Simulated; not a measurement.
# Cd6Se8P2, r2SCAN: a self-consistent calculation at fixed positions

Program: an electronic-structure code (development build), plane waves with its own PAW datasets. The cell is a known structure type with other elements put in, then strained and with its atoms displaced. It was generated, and needn't be a real material.

## Input

Lengths are in Å, energies in eV and positions fractional. Keys for the starting density, mixing and convergence are left out.

```yaml
crystal:
  lattice:
    - [7.163769, -0.095573, 0.169981]
    - [-0.109924, 8.308701, -0.073153]
    - [0.162613, -0.060846, 6.978269]
  atoms:
    - { symbol: Cd, position: [0.160644, 0.01673, 0.514054] }
    - { symbol: Cd, position: [0.847337, 0.507388, 0.031061] }
    - { symbol: Se, position: [0.331913, 0.226055, 0.390749] }
    - { symbol: Se, position: [0.653402, 0.217878, 0.859832] }
    - { symbol: Se, position: [0.695114, 0.737526, 0.866676] }
    - { symbol: Se, position: [0.327662, 0.733139, 0.360164] }
    - { symbol: P, position: [0.798835, 0.0083, 0.988499] }
    - { symbol: P, position: [0.177116, 0.493879, 0.480634] }
    - { symbol: Cd, position: [0.32161, 0.256787, 0.014445] }
    - { symbol: Cd, position: [0.66578, 0.256962, 0.498536] }
    - { symbol: Cd, position: [0.672338, 0.734263, 0.493351] }
    - { symbol: Cd, position: [0.364869, 0.755694, 0.980648] }
    - { symbol: Se, position: [0.837056, 0.985925, 0.340112] }
    - { symbol: Se, position: [0.150882, 0.525266, 0.878879] }
    - { symbol: Se, position: [0.137791, 0.98832, 0.879298] }
    - { symbol: Se, position: [0.838402, 0.49716, 0.388559] }
kpoints:
  mp_grid: { grid: [3, 2, 3], shift: [0.0, 0.5, 0.0] }
magnetization:
  spin_polarized: false
scf:
  occupations: { method: fermi_dirac, width: 0.0401 }
  lower_state_search: "off"
hamiltonian:
  pseudopotentials: { kind: paw }
  xc: r2scan
basis:
  ecutwfc: 500
```

## Result

- Free energy: -94954.2584 eV per cell, -5934.6412 eV per atom (its zero depends on the PAW datasets)
- Energy extrapolated to zero smearing: -94954.2304 eV per cell
- Valence electrons: 258
- k-points at the start of the run: 9
- Spin: not polarised

Electrons near each atom are the smooth valence density's integral over a sphere (radii in Å: Cd 1.40, Se 1.40, P 1.39). The spheres may overlap, only waves up to 11 Å⁻¹ are summed, and the values aren't ionic charges.

| Atom | Electrons |
|---|---|
| Cd 1 | 18.93 |
| Cd 2 | 18.89 |
| Se 3 | 15.32 |
| Se 4 | 15.20 |
| Se 5 | 15.21 |
| Se 6 | 15.08 |
| P 7 | 4.39 |
| P 8 | 4.21 |
| Cd 9 | 18.68 |
| Cd 10 | 18.85 |
| Cd 11 | 18.86 |
| Cd 12 | 18.84 |
| Se 13 | 15.10 |
| Se 14 | 15.18 |
| Se 15 | 15.09 |
| Se 16 | 15.30 |

Long-wave Fourier components of the smooth valence density, as its integral over the cell times exp(-iG·r), in electrons:

| h k l | d, Å | Re | Im |
|---|---|---|---|
| 0 1 0 | 8.306 | -0.28 | 3.39 |
| 1 0 0 | 7.156 | -8.52 | 3.41 |
| 0 0 1 | 6.972 | 0.20 | -2.50 |
| 1 -1 0 | 5.492 | 4.01 | -24.8 |
| 0 1 -1 | 5.384 | -19.1 | 2.71 |
| 1 1 0 | 5.353 | -5.83 | -20.7 |
| 0 1 1 | 5.297 | -23.1 | 11.1 |
| 1 0 1 | 5.114 | 3.74 | -22.4 |
| 1 0 -1 | 4.881 | 0.86 | -20.7 |
| 1 -1 1 | 4.416 | -14.1 | 6.65 |
| 1 1 1 | 4.296 | -16.3 | 10.1 |
| 1 -1 -1 | 4.219 | -17.1 | 9.91 |
| 1 1 -1 | 4.197 | -11.4 | 1.85 |
| 0 2 0 | 4.153 | -25.0 | -17.2 |

This state isn't known to be the ground state.
